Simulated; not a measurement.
# PrSi2Ag2, PBE: a self-consistent calculation at fixed positions

Program: an electronic-structure code (development build), plane waves with its own PAW datasets. The cell is a known structure type with other elements put in, then strained and with its atoms displaced. It was generated, and needn't be a real material.

## Input

Lengths are in Å, energies in eV and positions fractional. Keys for the starting density, mixing and convergence are left out.

```yaml
crystal:
  lattice:
    - [-0.019088, 4.349574, -0.010201]
    - [4.306189, -0.019088, 0.005233]
    - [2.137354, 2.177322, -5.148434]
  atoms:
    - { symbol: Pr, position: [0.001572, 0.026111, 0.013943] }
    - { symbol: Si, position: [0.387042, 0.392394, 0.231683] }
    - { symbol: Si, position: [0.618228, 0.643478, 0.754245] }
    - { symbol: Ag, position: [0.727422, 0.263638, 0.502451] }
    - { symbol: Ag, position: [0.25452, 0.788156, 0.49884] }
kpoints:
  mp_grid: { grid: [5, 5, 4], shift: [0.5, 0.0, 0.5] }
magnetization:
  spin_polarized: false
scf:
  occupations: { method: fermi_dirac }
  lower_state_search: "off"
hamiltonian:
  pseudopotentials: { kind: paw }
  xc: pbe
basis:
  ecutwfc: 420
```

## Result

- Free energy: -23388.6198 eV per cell, -4677.7240 eV per atom (its zero depends on the PAW datasets)
- Energy extrapolated to zero smearing: -23388.3827 eV per cell
- Valence electrons: 59
- k-points at the start of the run: 50
- Spin: not polarised

Electrons near each atom are the smooth valence density's integral over a sphere (radii in Å: Pr 1.40, Si 1.40, Ag 1.40). The spheres may overlap, only waves up to 11 Å⁻¹ are summed, and the values aren't ionic charges.

| Atom | Electrons |
|---|---|
| Pr 1 | 10.37 |
| Si 2 | 3.46 |
| Si 3 | 3.47 |
| Ag 4 | 18.32 |
| Ag 5 | 18.32 |

Long-wave Fourier components of the smooth valence density, as its integral over the cell times exp(-iG·r), in electrons:

| h k l | d, Å | Re | Im |
|---|---|---|---|
| 0 0 1 | 5.146 | -22.9 | -0.68 |
| 1 0 1 | 4.013 | 7.09 | -0.73 |
| 1 0 0 | 4.000 | 2.26 | -0.18 |
| 0 1 0 | 3.976 | 7.12 | -1.33 |
| 0 1 1 | 3.969 | 2.57 | -1.41 |
| 1 -1 0 | 3.074 | -17.2 | -4.51 |
| 1 1 1 | 3.047 | -17.4 | 1.12 |
| 1 0 2 | 2.700 | 4.16 | -0.88 |
| 1 0 -1 | 2.688 | 7.78 | 0.45 |
| 0 1 -1 | 2.686 | 3.60 | -0.18 |
| 0 1 2 | 2.680 | 6.48 | -1.79 |
| 1 -1 1 | 2.645 | 26.8 | 5.17 |
| 1 -1 -1 | 2.633 | 26.7 | 6.12 |
| 1 1 2 | 2.623 | 26.6 | -4.08 |

This state isn't known to be the ground state.
